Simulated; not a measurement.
# O2Tm2Se, r2SCANh: a self-consistent calculation at fixed positions

Program: an electronic-structure code (development build), plane waves with its own PAW datasets. The cell is a known structure type with other elements put in, at an estimated volume. It was generated, and needn't be a real material.

## Input

Lengths are in Å, energies in eV and positions fractional. Keys for the starting density, mixing and convergence are left out.

```yaml
crystal:
  lattice:
    - [3.786425, 0.0, 0.0]
    - [-1.893213, 3.279142, 0.0]
    - [0.0, 0.0, 6.729433]
  atoms:
    - { symbol: O, position: [0.3333, 0.6667, 0.62], spin: 0.0 }
    - { symbol: O, position: [0.6667, 0.3333, 0.38], spin: 0.0 }
    - { symbol: Tm, position: [0.3333, 0.6667, 0.29], spin: 2.0 }
    - { symbol: Tm, position: [0.6667, 0.3333, 0.71], spin: -2.0 }
    - { symbol: Se, position: [0.0, 0.0, 0.0], spin: 0.0 }
kpoints:
  mp_grid: { grid: [6, 6, 3], shift: [0, 0, 0] }
magnetization:
  spin_polarized: true
scf:
  occupations: { method: fermi_dirac }
hamiltonian:
  pseudopotentials: { kind: paw }
  xc: r2scanh
basis:
  ecutwfc: 500
```

## Result

- Free energy: -32467.8464 eV per cell, -6493.5693 eV per atom (its zero depends on the PAW datasets)
- Energy extrapolated to zero smearing: -32467.8464 eV per cell
- Valence electrons: 74
- k-points at the start of the run: 34
- Spin: collinear
- Total spin moment of the cell: about 0.0 μB

Electrons near each atom are the smooth valence density's integral over a sphere (radii in Å: O 0.95, Tm 1.40, Se 1.40). The spheres may overlap, only waves up to 11 Å⁻¹ are summed, and the values aren't ionic charges. The spin moments are the program's own, from other spheres that don't overlap.

| Atom | Electrons | Spin moment, μB |
|---|---|---|
| O 1 | 5.77 | 0.00 |
| O 2 | 5.77 | 0.00 |
| Tm 3 | 20.83 | 1.97 |
| Tm 4 | 20.83 | -1.97 |
| Se 5 | 15.31 | 0.00 |

Long-wave Fourier components of the smooth valence density, as the integral over the cell of the density times exp(-iG·r), in electrons:

| h k l | d, Å | Re | Im |
|---|---|---|---|
| 0 0 1 | 6.729 | -3.92 | 0.00 |
| 0 0 2 | 3.365 | -16.6 | 0.00 |
| 1 0 0 | 3.279 | -9.66 | 0.00 |
| 0 1 0 | 3.279 | -9.67 | 0.00 |
| 1 -1 0 | 3.279 | -9.69 | 0.00 |
| 0 1 1 | 2.948 | 38.5 | 0.00 |
| 0 1 -1 | 2.948 | -2.43 | 0.00 |
| 1 0 1 | 2.948 | -2.43 | 0.00 |
| 1 0 -1 | 2.948 | 38.5 | 0.00 |
| 1 -1 1 | 2.948 | 38.5 | 0.00 |
| 1 -1 -1 | 2.948 | -2.42 | 0.00 |
| 1 0 2 | 2.348 | 25.0 | 0.00 |
| 1 0 -2 | 2.348 | 15.8 | 0.00 |
| 0 1 2 | 2.348 | 15.8 | 0.00 |

This state isn't known to be the ground state. A hybrid can settle in a wrong state on a partly filled d or f shell, so these values are doubtful.
